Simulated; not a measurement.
# BaC2Mn2, r2SCAN: a self-consistent calculation at fixed positions

Program: an electronic-structure code (development build), plane waves with its own PAW datasets. The cell is a known structure type with other elements put in, at an estimated volume. It was generated, and needn't be a real material.

## Input

Lengths are in Å, energies in eV and positions fractional. Keys for the starting density, mixing and convergence are left out.

```yaml
crystal:
  lattice:
    - [0.0, 3.793571, 0.0]
    - [3.793571, 0.0, 0.0]
    - [1.896785, 1.896785, -6.136714]
  atoms:
    - { symbol: Ba, position: [0.0, 0.0, 0.0] }
    - { symbol: C, position: [0.357, 0.357, 0.286] }
    - { symbol: C, position: [0.643, 0.643, 0.714] }
    - { symbol: Mn, position: [0.75, 0.25, 0.5] }
    - { symbol: Mn, position: [0.25, 0.75, 0.5] }
kpoints:
  mp_grid: { grid: [5, 5, 3], shift: [0.5, 0.5, 0.5] }
magnetization:
  spin_polarized: false
scf:
  occupations: { method: fermi_dirac }
  lower_state_search: "off"
hamiltonian:
  pseudopotentials: { kind: paw }
  xc: r2scan
basis:
  ecutwfc: 500
```

## Result

- Free energy: -14270.9921 eV per cell, -2854.1984 eV per atom (its zero depends on the PAW datasets)
- Energy extrapolated to zero smearing: -14270.8669 eV per cell
- Valence electrons: 48
- k-points at the start of the run: 24
- Spin: not polarised

Electrons near each atom are the smooth valence density's integral over a sphere (radii in Å: Ba 1.40, C 1.06, Mn 1.40). The spheres may overlap, only waves up to 11 Å⁻¹ are summed, and the values aren't ionic charges.

| Atom | Electrons |
|---|---|
| Ba 1 | 7.35 |
| C 2 | 3.40 |
| C 3 | 3.40 |
| Mn 4 | 14.39 |
| Mn 5 | 14.39 |

Long-wave Fourier components of the smooth valence density, as its integral over the cell times exp(-iG·r), in electrons:

| h k l | d, Å | Re | Im |
|---|---|---|---|
| 0 0 1 | 6.137 | -21.3 | 0.00 |
| 0 1 0 | 3.624 | 1.05 | 0.00 |
| 0 1 1 | 3.624 | 1.05 | 0.00 |
| 1 0 0 | 3.624 | 1.05 | 0.00 |
| 1 0 1 | 3.624 | 1.05 | 0.00 |
| 0 0 2 | 3.068 | 20.1 | 0.00 |
| 0 1 2 | 2.782 | 6.69 | 0.00 |
| 0 1 -1 | 2.782 | 6.69 | 0.00 |
| 1 0 2 | 2.782 | 6.69 | 0.00 |
| 1 0 -1 | 2.782 | 6.69 | 0.00 |
| 1 1 1 | 2.683 | -12.4 | 0.00 |
| 1 -1 0 | 2.683 | -12.4 | 0.00 |
| 1 1 0 | 2.458 | 19.5 | 0.00 |
| 1 -1 1 | 2.458 | 19.5 | 0.00 |

This state isn't known to be the ground state.
